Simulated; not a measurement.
# Au4P6, a composed functional: a self-consistent calculation at fixed positions

Program: an electronic-structure code (development build), plane waves with its own PAW datasets. The cell is disordered. It was generated, and needn't be a real material.

## Input

Lengths are in Å, energies in eV and positions fractional. Keys for the starting density, mixing and convergence are left out.

```yaml
crystal:
  lattice:
    - [6.00601, 0.179004, -0.630461]
    - [-0.679483, 6.079923, 0.946275]
    - [0.322381, 0.507271, 5.285398]
  atoms:
    - { symbol: Au, position: [0.943548, 0.3319, 0.762291] }
    - { symbol: Au, position: [0.21103, 0.680762, 0.443388] }
    - { symbol: Au, position: [0.675033, 0.858695, 0.503171] }
    - { symbol: Au, position: [0.290532, 0.068226, 0.642627] }
    - { symbol: P, position: [0.175284, 0.664329, 0.950362] }
    - { symbol: P, position: [0.055484, 0.310973, 0.269428] }
    - { symbol: P, position: [0.97365, 0.948996, 0.108143] }
    - { symbol: P, position: [0.647397, 0.310438, 0.343343] }
    - { symbol: P, position: [0.594082, 0.074649, 0.013523] }
    - { symbol: P, position: [0.515175, 0.440652, 0.725154] }
kpoints:
  mp_grid: { grid: [3, 3, 4], shift: [0.0, 0.5, 0.5] }
magnetization:
  spin_polarized: false
scf:
  occupations: { method: cold, width: 0.1289 }
  lower_state_search: "off"
hamiltonian:
  pseudopotentials: { kind: paw }
  xc: { exchange: r2scan, correlation: pbe }
basis:
  ecutwfc: 500
```

## Result

- Free energy: -57195.2813 eV per cell, -5719.5281 eV per atom (its zero depends on the PAW datasets)
- Energy extrapolated to zero smearing: -57195.2764 eV per cell
- Valence electrons: 106
- k-points at the start of the run: 18
- Spin: not polarised

Electrons near each atom are the smooth valence density's integral over a sphere (radii in Å: Au 1.40, P 1.39). The spheres may overlap, only waves up to 11 Å⁻¹ are summed, and the values aren't ionic charges.

| Atom | Electrons |
|---|---|
| Au 1 | 17.87 |
| Au 2 | 17.88 |
| Au 3 | 17.74 |
| Au 4 | 17.85 |
| P 5 | 4.35 |
| P 6 | 4.41 |
| P 7 | 4.40 |
| P 8 | 4.30 |
| P 9 | 4.38 |
| P 10 | 4.37 |

Long-wave Fourier components of the smooth valence density, as the integral over the cell of the density times exp(-iG·r), in electrons:

| h k l | d, Å | Re | Im |
|---|---|---|---|
| 1 0 0 | 6.013 | 7.67 | -10.2 |
| 0 1 0 | 5.987 | 9.07 | 0.97 |
| 0 0 1 | 5.165 | -33.0 | 18.7 |
| 0 1 1 | 4.468 | 10.0 | -15.1 |
| 1 -1 0 | 4.445 | -19.5 | 10.6 |
| 1 1 0 | 4.066 | -8.16 | -7.86 |
| 1 0 -1 | 3.954 | 5.91 | 3.39 |
| 1 0 1 | 3.883 | 10.8 | 11.9 |
| 1 -1 -1 | 3.736 | -1.65 | -2.10 |
| 0 1 -1 | 3.521 | -24.2 | -18.6 |
| 1 1 1 | 3.453 | 30.5 | -12.2 |
| 1 -1 1 | 3.092 | 5.61 | -6.71 |
| 2 0 0 | 3.006 | -14.8 | -7.03 |
| 0 2 0 | 2.994 | -7.92 | 5.29 |

This state isn't known to be the ground state.
